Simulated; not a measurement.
# S4Sb4Br4, a composed functional: a self-consistent calculation at fixed positions

Program: an electronic-structure code (development build), plane waves with its own PAW datasets. The cell is a known structure type with other elements put in, at an estimated volume, with no exact symmetry. It was generated, and needn't be a real material.

## Input

Lengths are in Å, energies in eV and positions fractional. Keys for the starting density, mixing and convergence are left out.

```yaml
crystal:
  lattice:
    - [8.24539919, -0.01381932, 0.00692021]
    - [-0.01643061, 9.8062937, 0.01149449]
    - [0.00332994, 0.00465167, 3.9625733]
  atoms:
    - { symbol: S, position: [0.837046, 0.045852, 0.272025] }
    - { symbol: S, position: [0.158589, 0.956646, 0.759484] }
    - { symbol: S, position: [0.348147, 0.445536, 0.26322] }
    - { symbol: S, position: [0.657524, 0.539164, 0.752428] }
    - { symbol: Sb, position: [0.125455, 0.120773, 0.261785] }
    - { symbol: Sb, position: [0.888009, 0.880856, 0.742505] }
    - { symbol: Sb, position: [0.615777, 0.382764, 0.242087] }
    - { symbol: Sb, position: [0.388101, 0.62414, 0.747584] }
    - { symbol: Br, position: [0.514531, 0.829186, 0.258618] }
    - { symbol: Br, position: [0.494316, 0.168199, 0.751094] }
    - { symbol: Br, position: [0.997337, 0.667891, 0.227603] }
    - { symbol: Br, position: [0.997826, 0.332933, 0.760818] }
kpoints:
  mp_grid: { grid: [3, 2, 5], shift: [0.0, 0.5, 0.5] }
magnetization:
  spin_polarized: false
scf:
  occupations: { method: fermi_dirac }
  lower_state_search: "off"
hamiltonian:
  pseudopotentials: { kind: paw }
  xc: { exchange: { slater: 0.19, b88: 0.81 }, correlation: vwn5 }
basis:
  ecutwfc: 420
```

## Result

- Free energy: -40968.6394 eV per cell, -3414.0533 eV per atom (its zero depends on the PAW datasets)
- Energy extrapolated to zero smearing: -40968.6393 eV per cell
- Valence electrons: 112
- k-points at the start of the run: 15
- Spin: not polarised

Electrons near each atom are the smooth valence density's integral over a sphere (radii in Å: S 1.32, Sb 1.40, Br 1.40). The spheres may overlap, only waves up to 11 Å⁻¹ are summed, and the values aren't ionic charges.

| Atom | Electrons |
|---|---|
| S 1 | 5.38 |
| S 2 | 5.47 |
| S 3 | 5.46 |
| S 4 | 5.49 |
| Sb 5 | 12.95 |
| Sb 6 | 13.05 |
| Sb 7 | 13.12 |
| Sb 8 | 12.97 |
| Br 9 | 6.05 |
| Br 10 | 6.05 |
| Br 11 | 6.06 |
| Br 12 | 6.05 |

Long-wave Fourier components of the smooth valence density, as its integral over the cell times exp(-iG·r), in electrons:

| h k l | d, Å | Re | Im |
|---|---|---|---|
| 0 1 0 | 9.806 | -0.01 | -0.22 |
| 1 0 0 | 8.245 | -0.86 | 0.16 |
| 1 -1 0 | 6.321 | 27.9 | -1.31 |
| 1 1 0 | 6.301 | 25.8 | -0.71 |
| 0 2 0 | 4.903 | 6.80 | 0.47 |
| 1 -2 0 | 4.221 | 22.6 | 0.39 |
| 1 2 0 | 4.208 | -22.3 | 1.43 |
| 2 0 0 | 4.123 | 16.1 | -0.39 |
| 0 0 1 | 3.963 | -0.77 | 0.12 |
| 2 -1 0 | 3.805 | 22.1 | -1.72 |
| 2 1 0 | 3.796 | -25.1 | 1.61 |
| 0 1 1 | 3.677 | -19.8 | 0.47 |
| 0 1 -1 | 3.671 | 16.4 | -0.25 |
| 1 0 1 | 3.574 | 0.03 | 0.95 |

This state isn't known to be the ground state.
